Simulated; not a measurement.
# F6KAgCsH, PBE: a self-consistent calculation at fixed positions

Program: an electronic-structure code (development build), plane waves with its own PAW datasets. The cell is a crystal's, with a point defect. It was generated, and needn't be a real material.

## Input

Lengths are in Å, energies in eV and positions fractional. Keys for the starting density, mixing and convergence are left out.

```yaml
crystal:
  lattice:
    - [-0.107411, 4.305012, 4.295626]
    - [4.135239, -0.006402, 4.194617]
    - [4.094643, 4.163407, 0.034195]
  atoms:
    - { symbol: F, position: [0.798489, 0.231318, 0.180791] }
    - { symbol: F, position: [0.249517, 0.756359, 0.223076] }
    - { symbol: F, position: [0.187083, 0.792198, 0.771901] }
    - { symbol: F, position: [0.795406, 0.232642, 0.760282] }
    - { symbol: F, position: [0.256488, 0.258725, 0.812512] }
    - { symbol: F, position: [0.77212, 0.850285, 0.223298] }
    - { symbol: K, position: [0.464352, 0.538514, 0.52077] }
    - { symbol: Ag, position: [0.027838, 0.98297, 0.982092] }
    - { symbol: Cs, position: [0.26805, 0.263093, 0.217862] }
    - { symbol: H, position: [0.768541, 0.755803, 0.720164] }
kpoints:
  mp_grid: { grid: [4, 4, 4], shift: [0.5, 0.0, 0.5] }
magnetization:
  spin_polarized: false
scf:
  occupations: { method: fermi_dirac }
  lower_state_search: "off"
hamiltonian:
  pseudopotentials: { kind: paw }
  xc: pbe
basis:
  ecutwfc: 420
```

## Result

- Free energy: -19656.4079 eV per cell, -1965.6408 eV per atom (its zero depends on the PAW datasets)
- Energy extrapolated to zero smearing: -19656.2879 eV per cell
- Valence electrons: 80
- k-points at the start of the run: 32
- Spin: not polarised

Electrons near each atom are the smooth valence density's integral over a sphere (radii in Å: F 0.96, K 1.40, Ag 1.40, Cs 1.40, H 0.66). The spheres may overlap, only waves up to 11 Å⁻¹ are summed, and the values aren't ionic charges.

| Atom | Electrons |
|---|---|
| F 1 | 6.70 |
| F 2 | 6.72 |
| F 3 | 6.90 |
| F 4 | 6.69 |
| F 5 | 6.72 |
| F 6 | 6.84 |
| K 7 | 8.23 |
| Ag 8 | 20.02 |
| Cs 9 | 6.79 |
| H 10 | 0.41 |

Long-wave Fourier components of the smooth valence density, as its integral over the cell times exp(-iG·r), in electrons:

| h k l | d, Å | Re | Im |
|---|---|---|---|
| 1 0 0 | 4.997 | 15.0 | -9.45 |
| 0 1 0 | 4.841 | 15.1 | -3.09 |
| 1 1 1 | 4.829 | 13.3 | 6.19 |
| 0 0 1 | 4.779 | 18.2 | -1.90 |
| 1 0 1 | 4.234 | 27.5 | 0.19 |
| 1 1 0 | 4.226 | 29.5 | 3.20 |
| 0 1 1 | 4.166 | 27.4 | -5.04 |
| 2 1 1 | 3.039 | 12.5 | 8.66 |
| 1 -1 0 | 3.023 | 10.5 | 2.15 |
| 1 0 -1 | 2.990 | 11.5 | -4.27 |
| 0 1 -1 | 2.945 | 11.2 | -1.65 |
| 1 2 1 | 2.945 | 14.1 | 6.92 |
| 1 1 2 | 2.919 | 8.54 | -7.85 |
| 2 0 1 | 2.600 | 4.87 | 0.05 |

This state isn't known to be the ground state.
